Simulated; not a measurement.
# O18P6Ni2K2, PBE: a self-consistent calculation at fixed positions

Program: an electronic-structure code (development build), plane waves with its own PAW datasets. The cell is a crystal's, with a point defect. It was generated, and needn't be a real material.

## Input

Lengths are in Å, energies in eV and positions fractional. Keys for the starting density, mixing and convergence are left out.

```yaml
crystal:
  lattice:
    - [4.87049, 2.872619, 2.111999]
    - [-4.959376, 2.759634, 2.446565]
    - [-0.37347, -5.866468, 9.410676]
  atoms:
    - { symbol: O, position: [0.166505, 0.442355, 0.465042] }
    - { symbol: O, position: [0.666272, 0.928142, 0.969729] }
    - { symbol: O, position: [0.483847, 0.179624, 0.456668] }
    - { symbol: O, position: [0.993371, 0.678467, 0.955089] }
    - { symbol: O, position: [0.581454, 0.626886, 0.322631] }
    - { symbol: O, position: [0.091434, 0.120815, 0.822613] }
    - { symbol: P, position: [0.036553, 0.588325, 0.447053] }
    - { symbol: P, position: [0.526405, 0.084768, 0.950062] }
    - { symbol: P, position: [0.883362, 0.465849, 0.01558] }
    - { symbol: P, position: [0.368892, 0.956103, 0.51384] }
    - { symbol: Ni, position: [0.800787, 0.656404, 0.238925] }
    - { symbol: P, position: [0.294721, 0.158008, 0.738684] }
    - { symbol: O, position: [0.956431, 0.557191, 0.310159] }
    - { symbol: O, position: [0.451984, 0.056842, 0.81017] }
    - { symbol: O, position: [0.180991, 0.854134, 0.432638] }
    - { symbol: O, position: [0.677285, 0.33952, 0.931123] }
    - { symbol: O, position: [0.729197, 0.484462, 0.139033] }
    - { symbol: O, position: [0.224844, 0.969703, 0.639864] }
    - { symbol: K, position: [0.243548, 0.262546, 0.24354] }
    - { symbol: K, position: [0.749566, 0.747277, 0.744832] }
    - { symbol: O, position: [0.331068, 0.062914, 0.034808] }
    - { symbol: O, position: [0.830864, 0.571963, 0.536599] }
    - { symbol: O, position: [0.010344, 0.321651, 0.043476] }
    - { symbol: O, position: [0.517901, 0.811397, 0.547379] }
    - { symbol: O, position: [0.916775, 0.888775, 0.185469] }
    - { symbol: O, position: [0.404721, 0.390733, 0.680158] }
    - { symbol: Ni, position: [0.997188, 0.00513, 0.004566] }
    - { symbol: P, position: [0.501486, 0.49945, 0.491505] }
kpoints:
  mp_grid: { grid: [3, 3, 2], shift: [0.5, 0.0, 0.5] }
magnetization:
  spin_polarized: false
scf:
  occupations: { method: cold, width: 0.0783 }
  lower_state_search: "off"
hamiltonian:
  pseudopotentials: { kind: paw }
  xc: pbe
basis:
  ecutwfc: 420
```

## Result

- Free energy: -29495.1549 eV per cell, -1053.3984 eV per atom (its zero depends on the PAW datasets)
- Energy extrapolated to zero smearing: -29495.1448 eV per cell
- Valence electrons: 192
- k-points at the start of the run: 9
- Spin: not polarised

Electrons near each atom are the smooth valence density's integral over a sphere (radii in Å: O 0.95, P 1.39, Ni 1.38, K 1.40). The spheres may overlap, only waves up to 11 Å⁻¹ are summed, and the values aren't ionic charges.

| Atom | Electrons |
|---|---|
| O 1 | 6.12 |
| O 2 | 5.97 |
| O 3 | 6.05 |
| O 4 | 6.09 |
| O 5 | 5.87 |
| O 6 | 5.96 |
| P 7 | 10.11 |
| P 8 | 10.10 |
| P 9 | 10.91 |
| P 10 | 10.60 |
| Ni 11 | 23.22 |
| P 12 | 10.41 |
| O 13 | 6.25 |
| O 14 | 6.14 |
| O 15 | 6.13 |
| O 16 | 6.06 |
| O 17 | 5.96 |
| O 18 | 5.94 |
| K 19 | 7.83 |
| K 20 | 7.84 |
| O 21 | 5.97 |
| O 22 | 5.88 |
| O 23 | 6.13 |
| O 24 | 5.96 |
| O 25 | 6.00 |
| O 26 | 5.97 |
| Ni 27 | 17.80 |
| P 28 | 4.79 |

Long-wave Fourier components of the smooth valence density, as the integral over the cell of the density times exp(-iG·r), in electrons:

| h k l | d, Å | Re | Im |
|---|---|---|---|
| 0 0 1 | 10.987 | 14.1 | -13.7 |
| 0 1 0 | 5.846 | 4.91 | 11.6 |
| 1 0 0 | 5.755 | 17.6 | 11.2 |
| 0 0 2 | 5.494 | 19.9 | 3.40 |
| 0 1 1 | 5.485 | 41.6 | 11.6 |
| 1 0 1 | 5.225 | 44.9 | 1.75 |
| 1 0 -1 | 4.979 | 10.4 | 39.8 |
| 1 -1 0 | 4.906 | 31.1 | -43.8 |
| 0 1 -1 | 4.888 | 11.5 | -42.4 |
| 1 -1 -1 | 4.594 | 21.2 | 7.92 |
| 1 -1 1 | 4.373 | 3.34 | -8.08 |
| 0 1 2 | 4.312 | 21.9 | -10.2 |
| 1 0 2 | 4.096 | 10.3 | -12.8 |
| 1 0 -2 | 3.862 | 5.81 | -9.76 |

This state isn't known to be the ground state. Spin polarisation was switched off, and a magnetic state may lie much lower.
